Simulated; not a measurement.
# Ca3OGe, Hartree-Fock: a self-consistent calculation at fixed positions

Program: an electronic-structure code (development build), plane waves with its own PAW datasets. The cell is strained, with displaced atoms. It was generated, and needn't be a real material.

## Input

Lengths are in Å, energies in eV and positions fractional. Keys for the starting density, mixing and convergence are left out.

```yaml
crystal:
  lattice:
    - [4.691933, -0.002746, 0.01299]
    - [-0.002746, 4.595654, -0.008355]
    - [0.01299, -0.008355, 4.629232]
  atoms:
    - { symbol: Ca, position: [0.501006, 0.468946, 0.064845] }
    - { symbol: Ca, position: [0.982864, 0.515679, 0.503143] }
    - { symbol: Ca, position: [0.386764, 0.996884, 0.479982] }
    - { symbol: O, position: [0.506143, 0.525249, 0.500222] }
    - { symbol: Ge, position: [0.979073, 0.028686, 0.949082] }
kpoints:
  mp_grid: { grid: [2, 2, 2], shift: [0, 0, 0] }
magnetization:
  spin_polarized: false
scf:
  occupations: { method: fermi_dirac }
hamiltonian:
  pseudopotentials: { kind: paw }
  xc: hf
basis:
  ecutwfc: 420
```

## Result

The hybrid ran on the mesh above. Its free energy and density were then corrected to a 4×4×4 mesh, by adding the change that a PBE run showed between the two meshes.

- Free energy: -10216.7569 eV per cell, -2043.3514 eV per atom (its zero depends on the PAW datasets)
- Valence electrons: 50
- k-points at the start of the run: 8
- Spin: not polarised

Electrons near each atom are the smooth valence density's integral over a sphere (radii in Å: Ca 1.40, O 0.95, Ge 1.40). The spheres may overlap, only waves up to 11 Å⁻¹ are summed, and the values aren't ionic charges.

| Atom | Electrons |
|---|---|
| Ca 1 | 8.62 |
| Ca 2 | 8.49 |
| Ca 3 | 8.50 |
| O 4 | 5.90 |
| Ge 5 | 13.05 |

Long-wave Fourier components of the smooth valence density, as its integral over the cell times exp(-iG·r), in electrons:

| h k l | d, Å | Re | Im |
|---|---|---|---|
| 1 0 0 | 4.692 | 0.83 | -2.19 |
| 0 0 1 | 4.629 | -1.93 | 0.09 |
| 0 1 0 | 4.596 | -0.76 | -1.84 |
| 1 0 1 | 3.304 | 6.82 | 10.6 |
| 1 0 -1 | 3.286 | 8.58 | -1.97 |
| 1 -1 0 | 3.285 | 10.1 | -2.45 |
| 1 1 0 | 3.281 | 10.6 | -4.40 |
| 0 1 -1 | 3.267 | 8.98 | -8.93 |
| 0 1 1 | 3.256 | 9.21 | 0.33 |
| 1 -1 1 | 2.687 | 15.5 | 6.52 |
| 1 1 1 | 2.679 | 17.6 | 5.94 |
| 1 1 -1 | 2.675 | 17.5 | 3.44 |
| 1 -1 -1 | 2.671 | 18.7 | 4.24 |
| 2 0 0 | 2.346 | 21.1 | 7.02 |

This state isn't known to be the ground state.
